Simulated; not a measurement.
# F6FeRb2Na, r2SCAN: a self-consistent calculation at fixed positions

Program: an electronic-structure code (development build), plane waves with its own PAW datasets. The cell is a known structure type with other elements put in, at an estimated volume. It was generated, and needn't be a real material.

## Input

Lengths are in Å, energies in eV and positions fractional. Keys for the starting density, mixing and convergence are left out.

```yaml
crystal:
  lattice:
    - [0.0, 5.876879, 0.0]
    - [5.876879, 0.0, 0.0]
    - [2.938439, 2.938439, -4.302094]
  atoms:
    - { symbol: F, position: [0.231, 0.231, 0.538] }
    - { symbol: F, position: [0.769, 0.769, 0.462] }
    - { symbol: Fe, position: [0.0, 0.0, 0.0] }
    - { symbol: Rb, position: [0.75, 0.25, 0.5] }
    - { symbol: Rb, position: [0.25, 0.75, 0.5] }
    - { symbol: F, position: [0.221, 0.221, 0.0] }
    - { symbol: F, position: [0.221, 0.779, 0.0] }
    - { symbol: F, position: [0.779, 0.779, 0.0] }
    - { symbol: F, position: [0.779, 0.221, 0.0] }
    - { symbol: Na, position: [0.5, 0.5, 0.0] }
kpoints:
  mp_grid: { grid: [4, 4, 4], shift: [0.0, 0.0, 0.0] }
magnetization:
  spin_polarized: true
  magnetic_field: 69.33
scf:
  occupations: { method: gaussian, width: 0.2194 }
hamiltonian:
  pseudopotentials: { kind: paw }
  xc: r2scan
basis:
  ecutwfc: 500
```

## Result

- Free energy: -17400.8930 eV per cell, -1740.0893 eV per atom (its zero depends on the PAW datasets)
- Energy extrapolated to zero smearing: -17400.8930 eV per cell
- Valence electrons: 85
- k-points at the start of the run: 36 (the crystal's symmetry wasn't imposed)
- Spin: collinear
- Total spin moment of the cell: about 5.0 μB

Electrons near each atom are the smooth valence density's integral over a sphere (radii in Å: F 0.96, Fe 1.40, Rb 1.40, Na 1.40). The spheres may overlap, only waves up to 11 Å⁻¹ are summed, and the values aren't ionic charges. The spin moments are the program's own, from other spheres that don't overlap.

| Atom | Electrons | Spin moment, μB |
|---|---|---|
| F 1 | 6.75 | 0.09 |
| F 2 | 6.75 | 0.09 |
| Fe 3 | 16.67 | 3.93 |
| Rb 4 | 7.47 | 0.00 |
| Rb 5 | 7.47 | 0.00 |
| F 6 | 6.78 | 0.11 |
| F 7 | 6.78 | 0.11 |
| F 8 | 6.78 | 0.11 |
| F 9 | 6.78 | 0.11 |
| Na 10 | 8.37 | 0.01 |

Long-wave Fourier components of the smooth valence density, as its integral over the cell times exp(-iG·r), in electrons:

| h k l | d, Å | Re | Im |
|---|---|---|---|
| 0 1 0 | 4.853 | 12.0 | 0.00 |
| 1 0 0 | 4.853 | 12.0 | 0.00 |
| 0 1 1 | 4.853 | 12.0 | 0.00 |
| 1 0 1 | 4.853 | 12.0 | 0.00 |
| 0 0 1 | 4.302 | 21.6 | 0.00 |
| 1 -1 0 | 4.156 | 22.1 | 0.00 |
| 1 1 1 | 4.156 | 22.1 | 0.00 |
| 1 1 0 | 2.989 | 16.0 | 0.00 |
| 1 -1 1 | 2.989 | 16.0 | 0.00 |
| 1 -1 -1 | 2.989 | 16.0 | 0.00 |
| 1 1 2 | 2.989 | 16.0 | 0.00 |
| 0 2 1 | 2.938 | 16.2 | 0.00 |
| 2 0 1 | 2.938 | 16.2 | 0.00 |
| 0 1 -1 | 2.578 | 4.05 | 0.00 |

This state isn't known to be the ground state.
